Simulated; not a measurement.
# Ti2Tm2Si2, r2SCAN +U: a self-consistent calculation at fixed positions

Program: an electronic-structure code (development build), plane waves with its own PAW datasets. The cell is a known structure type with other elements put in, then strained and with its atoms displaced. It was generated, and needn't be a real material.

## Input

Lengths are in Å, energies in eV and positions fractional. Keys for the starting density, mixing and convergence are left out.

```yaml
crystal:
  lattice:
    - [3.882691, -0.06018, 0.143106]
    - [-0.06018, 3.97647, -0.007189]
    - [0.270225, -0.013575, 7.678514]
  atoms:
    - { symbol: Ti, position: [0.722202, 0.282088, 0.992253] }
    - { symbol: Ti, position: [0.2536, 0.735585, 0.009803] }
    - { symbol: Tm, position: [0.232162, 0.253337, 0.64241] }
    - { symbol: Tm, position: [0.762716, 0.724081, 0.347906] }
    - { symbol: Si, position: [0.252124, 0.270765, 0.230805] }
    - { symbol: Si, position: [0.758399, 0.757336, 0.767364] }
  symmetry: { detect: false, time_reversal: true }
kpoints:
  mp_grid: { grid: [5, 5, 3], shift: [0.5, 0.5, 0.0] }
magnetization:
  spin_polarized: true
scf:
  occupations: { method: fermi_dirac, width: 0.113 }
  lower_state_search: "off"
hamiltonian:
  pseudopotentials: { kind: paw }
  xc: r2scan
  hubbard:
    projectors: all-electron-ortho-atomic
    sites:
      - { species: Ti, l: d, u_eff: 3.54 }
      - { species: Tm, l: f, u_eff: 2.06 }
basis:
  ecutwfc: 500
```

## Result

- Free energy: -32129.4673 eV per cell, -5354.9112 eV per atom (its zero depends on the PAW datasets)
- Energy extrapolated to zero smearing: -32129.3578 eV per cell
- Valence electrons: 78
- k-points at the start of the run: 38
- Spin: collinear
- Total spin moment of the cell: about 8.6 μB

Electrons near each atom are the smooth valence density's integral over a sphere (radii in Å: Ti 1.40, Tm 1.40, Si 1.40). The spheres may overlap, only waves up to 11 Å⁻¹ are summed, and the values aren't ionic charges. The spin moments are the program's own, from other spheres that don't overlap.

| Atom | Electrons | Spin moment, μB |
|---|---|---|
| Ti 1 | 11.05 | 1.33 |
| Ti 2 | 11.03 | 1.35 |
| Tm 3 | 20.78 | 1.96 |
| Tm 4 | 20.81 | 1.97 |
| Si 5 | 3.64 | -0.10 |
| Si 6 | 3.58 | -0.12 |

Long-wave Fourier components of the smooth valence density, as its integral over the cell times exp(-iG·r), in electrons:

| h k l | d, Å | Re | Im |
|---|---|---|---|
| 0 0 1 | 7.663 | -3.04 | -0.92 |
| 0 1 0 | 3.975 | -6.08 | -0.07 |
| 1 0 0 | 3.874 | 1.79 | -0.08 |
| 0 0 2 | 3.832 | 3.45 | -0.87 |
| 1 0 1 | 3.562 | 19.2 | 1.11 |
| 0 1 -1 | 3.531 | -25.2 | -1.20 |
| 0 1 1 | 3.526 | 24.0 | 3.34 |
| 1 0 -1 | 3.361 | -26.1 | 0.22 |
| 1 0 2 | 2.828 | -33.0 | -2.44 |
| 1 -1 0 | 2.818 | 18.0 | -3.28 |
| 0 1 -2 | 2.761 | 26.2 | 0.39 |
| 0 1 2 | 2.756 | -28.2 | -3.56 |
| 1 1 0 | 2.733 | -17.5 | -2.06 |
| 1 -1 1 | 2.692 | -33.9 | -1.06 |

This state isn't known to be the ground state. An open f shell has many self-consistent states, and a run often ends in a higher one.
